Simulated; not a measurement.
# O2GaTe, PBE: a self-consistent calculation at fixed positions

Program: an electronic-structure code (development build), plane waves with its own PAW datasets. The cell is a known structure type with other elements put in, then strained and with its atoms displaced. It was generated, and needn't be a real material.

## Input

Lengths are in Å, energies in eV and positions fractional. Keys for the starting density, mixing and convergence are left out.

```yaml
crystal:
  lattice:
    - [3.347363, -0.004956, 0.007059]
    - [-1.677973, 2.910696, 0.001191]
    - [-1.66342, 0.980912, 5.546637]
  atoms:
    - { symbol: O, position: [0.203554, 0.753228, 0.709277] }
    - { symbol: O, position: [0.782996, 0.228751, 0.26259] }
    - { symbol: Ga, position: [0.485098, 0.415032, 0.491608] }
    - { symbol: Te, position: [0.020281, 0.003431, 0.073104] }
kpoints:
  mp_grid: { grid: [6, 6, 3], shift: [0.5, 0.0, 0.5] }
magnetization:
  spin_polarized: false
scf:
  occupations: { method: fermi_dirac, width: 0.0225 }
  lower_state_search: "off"
hamiltonian:
  pseudopotentials: { kind: paw }
  xc: pbe
basis:
  ecutwfc: 420
```

## Result

- Free energy: -11892.9322 eV per cell, -2973.2330 eV per atom (its zero depends on the PAW datasets)
- Energy extrapolated to zero smearing: -11892.9302 eV per cell
- Valence electrons: 41
- k-points at the start of the run: 54
- Spin: not polarised

Electrons near each atom are the smooth valence density's integral over a sphere (radii in Å: O 0.95, Ga 1.40, Te 1.40). The spheres may overlap, only waves up to 11 Å⁻¹ are summed, and the values aren't ionic charges.

| Atom | Electrons |
|---|---|
| O 1 | 5.50 |
| O 2 | 5.71 |
| Ga 3 | 11.95 |
| Te 4 | 14.15 |

Long-wave Fourier components of the smooth valence density, as its integral over the cell times exp(-iG·r), in electrons:

| h k l | d, Å | Re | Im |
|---|---|---|---|
| 0 0 1 | 5.548 | -1.30 | -6.53 |
| 0 1 0 | 2.863 | 1.99 | -4.49 |
| 1 -1 -1 | 2.861 | -0.68 | 7.46 |
| 1 0 0 | 2.857 | 2.17 | -1.96 |
| 0 0 2 | 2.774 | 6.05 | -7.32 |
| 0 1 1 | 2.748 | 6.54 | -0.36 |
| 1 -1 0 | 2.744 | 8.48 | -4.42 |
| 1 0 -1 | 2.732 | 8.36 | 3.45 |
| 1 0 1 | 2.384 | 20.6 | -2.06 |
| 0 1 -1 | 2.380 | 20.8 | 6.54 |
| 1 -1 -2 | 2.380 | 19.1 | -0.08 |
| 0 1 2 | 2.194 | -0.29 | -9.46 |
| 1 -1 1 | 2.191 | 1.96 | -0.54 |
| 1 0 -2 | 2.180 | -2.12 | 4.76 |

This state isn't known to be the ground state.
